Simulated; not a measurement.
# Co2Si2Zn, r2SCAN: a self-consistent calculation at fixed positions

Program: an electronic-structure code (development build), plane waves with its own PAW datasets. The cell is a known structure type with other elements put in, then strained and with its atoms displaced. It was generated, and needn't be a real material.

## Input

Lengths are in Å, energies in eV and positions fractional. Keys for the starting density, mixing and convergence are left out.

```yaml
crystal:
  lattice:
    - [-0.026135, 3.240197, 0.010445]
    - [3.163447, -0.026135, 0.029113]
    - [1.506655, 1.584787, -6.983893]
  atoms:
    - { symbol: Co, position: [0.368053, 0.392679, 0.243462] }
    - { symbol: Co, position: [0.644734, 0.64225, 0.75099] }
    - { symbol: Si, position: [0.784182, 0.228046, 0.495689] }
    - { symbol: Si, position: [0.251904, 0.761593, 0.50345] }
    - { symbol: Zn, position: [0.981925, 0.035946, 0.002493] }
kpoints:
  mp_grid: { grid: [6, 6, 3], shift: [0.0, 0.5, 0.5] }
magnetization:
  spin_polarized: false
scf:
  occupations: { method: fermi_dirac }
  lower_state_search: "off"
hamiltonian:
  pseudopotentials: { kind: paw }
  xc: r2scan
basis:
  ecutwfc: 500
```

## Result

- Free energy: -14864.6795 eV per cell, -2972.9359 eV per atom (its zero depends on the PAW datasets)
- Energy extrapolated to zero smearing: -14864.6119 eV per cell
- Valence electrons: 54
- k-points at the start of the run: 54
- Spin: not polarised

Electrons near each atom are the smooth valence density's integral over a sphere (radii in Å: Co 1.39, Si 1.40, Zn 1.40). The spheres may overlap, only waves up to 11 Å⁻¹ are summed, and the values aren't ionic charges.

| Atom | Electrons |
|---|---|
| Co 1 | 16.66 |
| Co 2 | 16.69 |
| Si 3 | 4.29 |
| Si 4 | 4.26 |
| Zn 5 | 10.99 |

Long-wave Fourier components of the smooth valence density, as its integral over the cell times exp(-iG·r), in electrons:

| h k l | d, Å | Re | Im |
|---|---|---|---|
| 0 0 1 | 7.003 | 5.48 | -0.18 |
| 0 0 2 | 3.501 | -14.9 | -1.23 |
| 1 0 0 | 3.161 | -7.76 | 1.63 |
| 1 0 1 | 3.152 | -11.7 | 1.33 |
| 0 1 0 | 3.097 | -9.38 | 0.07 |
| 0 1 1 | 3.073 | -10.4 | -0.36 |
| 1 0 -1 | 2.670 | 25.3 | 0.02 |
| 1 0 2 | 2.653 | 22.3 | 0.57 |
| 0 1 -1 | 2.641 | 23.6 | -3.72 |
| 0 1 2 | 2.597 | 23.4 | -3.15 |
| 0 0 3 | 2.334 | 5.31 | -0.41 |
| 1 -1 0 | 2.282 | 27.2 | 3.92 |
| 1 1 1 | 2.245 | 27.1 | -3.61 |
| 1 -1 1 | 2.175 | 8.97 | 2.30 |

This state isn't known to be the ground state.
